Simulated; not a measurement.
# TbCu, r2SCAN: a self-consistent calculation at fixed positions

Program: an electronic-structure code (development build), plane waves with its own PAW datasets. The cell is a known structure type with other elements put in, at an estimated volume. It was generated, and needn't be a real material.

## Input

Lengths are in Å, energies in eV and positions fractional. Keys for the starting density, mixing and convergence are left out.

```yaml
crystal:
  lattice:
    - [3.350745, 0.0, 0.0]
    - [0.0, 3.350745, 0.0]
    - [0.0, 0.0, 3.350745]
  atoms:
    - { symbol: Tb, position: [0.0, 0.0, 0.0] }
    - { symbol: Cu, position: [0.5, 0.5, 0.5] }
kpoints:
  mp_grid: { grid: [5, 5, 5], shift: [0.5, 0.5, 0.5] }
magnetization:
  spin_polarized: false
scf:
  occupations: { method: fermi_dirac }
  lower_state_search: standard
hamiltonian:
  pseudopotentials: { kind: paw }
  xc: r2scan
basis:
  ecutwfc: 500
```

## Result

- Free energy: -16582.8532 eV per cell, -8291.4266 eV per atom (its zero depends on the PAW datasets)
- Energy extrapolated to zero smearing: -16582.7909 eV per cell
- Valence electrons: 38
- k-points at the start of the run: 63 (the crystal's symmetry wasn't imposed)
- Spin: not polarised

Electrons near each atom are the smooth valence density's integral over a sphere (radii in Å: Tb 1.40, Cu 1.40). The spheres may overlap, only waves up to 11 Å⁻¹ are summed, and the values aren't ionic charges.

| Atom | Electrons |
|---|---|
| Tb 1 | 16.96 |
| Cu 2 | 18.65 |

Long-wave Fourier components of the smooth valence density, as its integral over the cell times exp(-iG·r), in electrons:

| h k l | d, Å | Re | Im |
|---|---|---|---|
| 0 0 1 | 3.351 | -2.78 | 0.00 |
| 0 1 0 | 3.351 | -2.78 | 0.00 |
| 1 0 0 | 3.351 | -2.78 | 0.00 |
| 0 1 1 | 2.369 | 22.2 | 0.00 |
| 0 1 -1 | 2.369 | 22.2 | 0.00 |
| 1 0 1 | 2.369 | 22.2 | 0.00 |
| 1 0 -1 | 2.369 | 22.2 | 0.00 |
| 1 1 0 | 2.369 | 22.2 | 0.00 |
| 1 -1 0 | 2.369 | 22.2 | 0.00 |
| 1 1 1 | 1.935 | -3.58 | 0.00 |
| 1 1 -1 | 1.935 | -3.58 | 0.00 |
| 1 -1 1 | 1.935 | -3.58 | 0.00 |
| 1 -1 -1 | 1.935 | -3.58 | 0.00 |
| 0 0 2 | 1.675 | 15.5 | 0.00 |

This state isn't known to be the ground state.
